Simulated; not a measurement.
# C8Sc4Zr4, PBEsol: a self-consistent calculation at fixed positions

Program: an electronic-structure code (development build), plane waves with its own PAW datasets. The cell is a known structure type with other elements put in, at an estimated volume. It was generated, and needn't be a real material.

## Input

Lengths are in Å, energies in eV and positions fractional. Keys for the starting density, mixing and convergence are left out.

```yaml
crystal:
  lattice:
    - [5.538659, 0.0, 0.0]
    - [0.0, 3.19913, 0.0]
    - [0.0, 0.0, 10.811463]
  atoms:
    - { symbol: C, position: [0.153, 0.25, 0.752] }
    - { symbol: C, position: [0.347, 0.75, 0.252] }
    - { symbol: C, position: [0.653, 0.25, 0.748] }
    - { symbol: C, position: [0.847, 0.75, 0.248] }
    - { symbol: C, position: [0.751, 0.25, 0.005] }
    - { symbol: C, position: [0.749, 0.75, 0.505] }
    - { symbol: C, position: [0.251, 0.25, 0.495] }
    - { symbol: C, position: [0.249, 0.75, 0.995] }
    - { symbol: Sc, position: [0.0819, 0.25, 0.1521] }
    - { symbol: Sc, position: [0.4181, 0.75, 0.6521] }
    - { symbol: Sc, position: [0.5819, 0.25, 0.3479] }
    - { symbol: Sc, position: [0.9181, 0.75, 0.8479] }
    - { symbol: Zr, position: [0.4191, 0.25, 0.8986] }
    - { symbol: Zr, position: [0.0809, 0.75, 0.3986] }
    - { symbol: Zr, position: [0.9191, 0.25, 0.6014] }
    - { symbol: Zr, position: [0.5809, 0.75, 0.1014] }
kpoints:
  mp_grid: { grid: [3, 6, 2], shift: [0.0, 0.0, 0.5] }
magnetization:
  spin_polarized: false
scf:
  occupations: { method: fermi_dirac }
  lower_state_search: "off"
hamiltonian:
  pseudopotentials: { kind: paw }
  xc: pbesol
basis:
  ecutwfc: 420
```

## Result

- Free energy: -26935.5094 eV per cell, -1683.4693 eV per atom (its zero depends on the PAW datasets)
- Energy extrapolated to zero smearing: -26935.3931 eV per cell
- Valence electrons: 124
- k-points at the start of the run: 8
- Spin: not polarised

Electrons near each atom are the smooth valence density's integral over a sphere (radii in Å: C 1.06, Sc 1.40, Zr 1.40). The spheres may overlap, only waves up to 11 Å⁻¹ are summed, and the values aren't ionic charges.

| Atom | Electrons |
|---|---|
| C 1 | 3.84 |
| C 2 | 3.84 |
| C 3 | 3.84 |
| C 4 | 3.84 |
| C 5 | 3.87 |
| C 6 | 3.87 |
| C 7 | 3.87 |
| C 8 | 3.87 |
| Sc 9 | 9.86 |
| Sc 10 | 9.86 |
| Sc 11 | 9.86 |
| Sc 12 | 9.86 |
| Zr 13 | 10.96 |
| Zr 14 | 10.96 |
| Zr 15 | 10.96 |
| Zr 16 | 10.96 |

Long-wave Fourier components of the smooth valence density, as its integral over the cell times exp(-iG·r), in electrons:

| h k l | d, Å | Re | Im |
|---|---|---|---|
| 0 0 2 | 5.406 | -0.96 | 0.00 |
| 1 0 1 | 4.929 | -7.66 | 0.00 |
| 1 0 -1 | 4.929 | -7.66 | 0.00 |
| 1 0 2 | 3.869 | 1.16 | 0.00 |
| 1 0 -2 | 3.869 | -1.16 | 0.00 |
| 0 1 1 | 3.068 | 3.17 | 0.00 |
| 0 1 -1 | 3.068 | -3.17 | 0.00 |
| 1 0 3 | 3.021 | -14.7 | 0.00 |
| 1 0 -3 | 3.021 | -14.7 | 0.00 |
| 2 0 0 | 2.769 | 11.7 | 0.00 |
| 0 0 4 | 2.703 | -18.3 | 0.00 |
| 1 1 1 | 2.683 | -6.32 | 0.00 |
| 1 1 -1 | 2.683 | -6.32 | 0.00 |
| 1 -1 1 | 2.683 | 6.32 | 0.00 |

This state isn't known to be the ground state.
